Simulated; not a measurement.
# Fe2Sb2, r2SCAN: a self-consistent calculation at fixed positions

Program: an electronic-structure code (development build), plane waves with its own PAW datasets. The cell is a known structure type with other elements put in, at an estimated volume. It was generated, and needn't be a real material.

## Input

Lengths are in Å, energies in eV and positions fractional. Keys for the starting density, mixing and convergence are left out.

```yaml
crystal:
  lattice:
    - [5.54935143, 2.77467572, 2.77467572]
    - [2.77467572, 5.54935143, 2.77467572]
    - [2.77467572, 2.77467572, 5.54935143]
  atoms:
    - { symbol: Fe, position: [0.0, 0.0, 0.0], spin: 5.0 }
    - { symbol: Fe, position: [0.5, 0.5, 0.5], spin: -5.0 }
    - { symbol: Sb, position: [0.25, 0.25, 0.25] }
    - { symbol: Sb, position: [0.75, 0.75, 0.75] }
kpoints:
  mp_grid: { grid: [5, 5, 5], shift: [0.0, 0.0, 0.0] }
magnetization:
  spin_polarized: true
scf:
  occupations: { method: gaussian, width: 0.011 }
hamiltonian:
  pseudopotentials: { kind: paw }
  xc: r2scan
basis:
  ecutwfc: 500
```

## Result

- Free energy: -21968.2324 eV per cell, -5492.0581 eV per atom (its zero depends on the PAW datasets)
- Energy extrapolated to zero smearing: -21968.2323 eV per cell
- Valence electrons: 62
- k-points at the start of the run: 19
- Spin: collinear
- Total spin moment of the cell: about 0.0 μB

Electrons near each atom are the smooth valence density's integral over a sphere (radii in Å: Fe 1.40, Sb 1.40). The spheres may overlap, only waves up to 11 Å⁻¹ are summed, and the values aren't ionic charges. The spin moments are the program's own, from other spheres that don't overlap.

| Atom | Electrons | Spin moment, μB |
|---|---|---|
| Fe 1 | 15.19 | 3.28 |
| Fe 2 | 15.19 | -3.28 |
| Sb 3 | 13.20 | 0.00 |
| Sb 4 | 13.20 | 0.00 |

Long-wave Fourier components of the smooth valence density, as its integral over the cell times exp(-iG·r), in electrons:

| h k l | d, Å | Re | Im |
|---|---|---|---|
| 2 2 2 | 3.204 | 4.74 | 0.00 |
| 0 1 1 | 3.204 | 4.75 | 0.00 |
| 1 0 1 | 3.204 | 4.75 | 0.00 |
| 1 1 0 | 3.204 | 4.75 | 0.00 |
| 1 1 2 | 2.775 | 38.2 | 0.00 |
| 1 2 1 | 2.775 | 38.2 | 0.00 |
| 2 1 1 | 2.775 | 38.2 | 0.00 |
| 3 2 3 | 1.962 | 27.9 | 0.00 |
| 3 3 2 | 1.962 | 27.9 | 0.00 |
| 2 3 3 | 1.962 | 27.9 | 0.00 |
| 0 1 -1 | 1.962 | 27.9 | 0.00 |
| 1 0 -1 | 1.962 | 27.9 | 0.00 |
| 1 -1 0 | 1.962 | 27.9 | 0.00 |
| 4 3 3 | 1.673 | 4.71 | 0.00 |

This state isn't known to be the ground state.
